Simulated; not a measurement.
# Rh4Sr2, PBE: a self-consistent calculation at fixed positions

Program: an electronic-structure code (development build), plane waves with its own PAW datasets. The cell is strained, with displaced atoms. It was generated, and needn't be a real material.

## Input

Lengths are in Å, energies in eV and positions fractional. Keys for the starting density, mixing and convergence are left out.

```yaml
crystal:
  lattice:
    - [-0.011478, 3.785568, 3.754134]
    - [3.711622, 0.03967, 3.702987]
    - [3.773475, 3.796273, -0.022183]
  atoms:
    - { symbol: Rh, position: [0.624173, 0.635217, 0.627286] }
    - { symbol: Rh, position: [0.099773, 0.647136, 0.613359] }
    - { symbol: Rh, position: [0.617721, 0.639307, 0.126143] }
    - { symbol: Rh, position: [0.639315, 0.139795, 0.629767] }
    - { symbol: Sr, position: [0.021479, 0.978006, 0.010894] }
    - { symbol: Sr, position: [0.23529, 0.222973, 0.280733] }
kpoints:
  mp_grid: { grid: [4, 4, 4], shift: [0.5, 0.0, 0.5] }
magnetization:
  spin_polarized: false
scf:
  occupations: { method: gaussian, width: 0.0349 }
  lower_state_search: "off"
hamiltonian:
  pseudopotentials: { kind: paw }
  xc: pbe
basis:
  ecutwfc: 420
```

## Result

- Free energy: -32700.6697 eV per cell, -5450.1116 eV per atom (its zero depends on the PAW datasets)
- Energy extrapolated to zero smearing: -32700.6662 eV per cell
- Valence electrons: 88
- k-points at the start of the run: 32
- Spin: not polarised

Electrons near each atom are the smooth valence density's integral over a sphere (radii in Å: Rh 1.40, Sr 1.40). The spheres may overlap, only waves up to 11 Å⁻¹ are summed, and the values aren't ionic charges.

| Atom | Electrons |
|---|---|
| Rh 1 | 16.43 |
| Rh 2 | 16.45 |
| Rh 3 | 16.40 |
| Rh 4 | 16.43 |
| Sr 5 | 8.31 |
| Sr 6 | 8.32 |

Long-wave Fourier components of the smooth valence density, as its integral over the cell times exp(-iG·r), in electrons:

| h k l | d, Å | Re | Im |
|---|---|---|---|
| 0 0 1 | 4.370 | -14.1 | 11.8 |
| 1 0 0 | 4.354 | -10.1 | 13.6 |
| 1 1 1 | 4.335 | -13.6 | -11.7 |
| 0 1 0 | 4.275 | -9.35 | 15.2 |
| 1 0 1 | 3.771 | -5.09 | -0.83 |
| 0 1 1 | 3.748 | 0.93 | 0.45 |
| 1 1 0 | 3.739 | 0.95 | -1.68 |
| 1 1 2 | 2.676 | 7.42 | -0.33 |
| 1 0 -1 | 2.673 | 7.60 | -0.89 |
| 2 1 1 | 2.666 | 7.54 | -4.80 |
| 0 1 -1 | 2.645 | 7.19 | 1.10 |
| 1 -1 0 | 2.640 | 7.82 | -2.25 |
| 1 2 1 | 2.621 | 7.85 | 3.57 |
| 2 1 2 | 2.280 | 17.3 | -12.1 |

This state isn't known to be the ground state.
